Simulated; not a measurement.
# Ba2S4, a composed functional: a self-consistent calculation at fixed positions

Program: an electronic-structure code (development build), plane waves with its own PAW datasets. The cell is a known structure type with other elements put in, then strained and with its atoms displaced. It was generated, and needn't be a real material.

## Input

Lengths are in Å, energies in eV and positions fractional. Keys for the starting density, mixing and convergence are left out.

```yaml
crystal:
  lattice:
    - [-0.086342, 4.672379, 0.039354]
    - [4.72372, -2.422199, -0.061295]
    - [-0.410781, 2.278709, -7.783181]
  atoms:
    - { symbol: Ba, position: [0.147485, 0.737494, 0.749583] }
    - { symbol: Ba, position: [0.866624, 0.258427, 0.231264] }
    - { symbol: S, position: [0.758822, 0.776146, 0.487759] }
    - { symbol: S, position: [0.480921, 0.729221, 0.017267] }
    - { symbol: S, position: [0.153153, 0.171817, 0.525425] }
    - { symbol: S, position: [0.528434, 0.309481, 0.968745] }
kpoints:
  mp_grid: { grid: [5, 4, 3], shift: [0.0, 0.0, 0.0] }
magnetization:
  spin_polarized: false
scf:
  occupations: { method: fermi_dirac }
  lower_state_search: "off"
hamiltonian:
  pseudopotentials: { kind: paw }
  xc: { exchange: r2scan, correlation: pbesol }
basis:
  ecutwfc: 500
```

## Result

- Free energy: -15593.3040 eV per cell, -2598.8840 eV per atom (its zero depends on the PAW datasets)
- Energy extrapolated to zero smearing: -15593.2982 eV per cell
- Valence electrons: 44
- k-points at the start of the run: 31
- Spin: not polarised

Electrons near each atom are the smooth valence density's integral over a sphere (radii in Å: Ba 1.40, S 1.32). The spheres may overlap, only waves up to 11 Å⁻¹ are summed, and the values aren't ionic charges.

| Atom | Electrons |
|---|---|
| Ba 1 | 7.40 |
| Ba 2 | 7.36 |
| S 3 | 5.47 |
| S 4 | 5.32 |
| S 5 | 5.45 |
| S 6 | 5.31 |

Long-wave Fourier components of the smooth valence density, as its integral over the cell times exp(-iG·r), in electrons:

| h k l | d, Å | Re | Im |
|---|---|---|---|
| 0 0 1 | 7.805 | 0.84 | 0.99 |
| 0 1 0 | 4.675 | -0.21 | 0.73 |
| 1 -1 1 | 4.096 | -0.05 | -0.27 |
| 1 -1 0 | 4.090 | -0.13 | 1.43 |
| 0 1 -1 | 4.081 | 4.16 | -0.68 |
| 1 0 0 | 4.011 | 1.46 | 0.60 |
| 1 0 1 | 3.950 | -0.73 | -0.32 |
| 0 1 1 | 3.944 | -12.4 | -0.87 |
| 0 0 2 | 3.902 | 4.28 | -1.19 |
| 1 -1 2 | 3.292 | 15.2 | 1.06 |
| 1 -1 -1 | 3.283 | -11.2 | -0.33 |
| 1 0 -1 | 3.279 | -14.0 | 0.18 |
| 1 0 2 | 3.180 | -9.18 | -0.52 |
| 0 1 -2 | 3.054 | 1.29 | 1.13 |

This state isn't known to be the ground state.
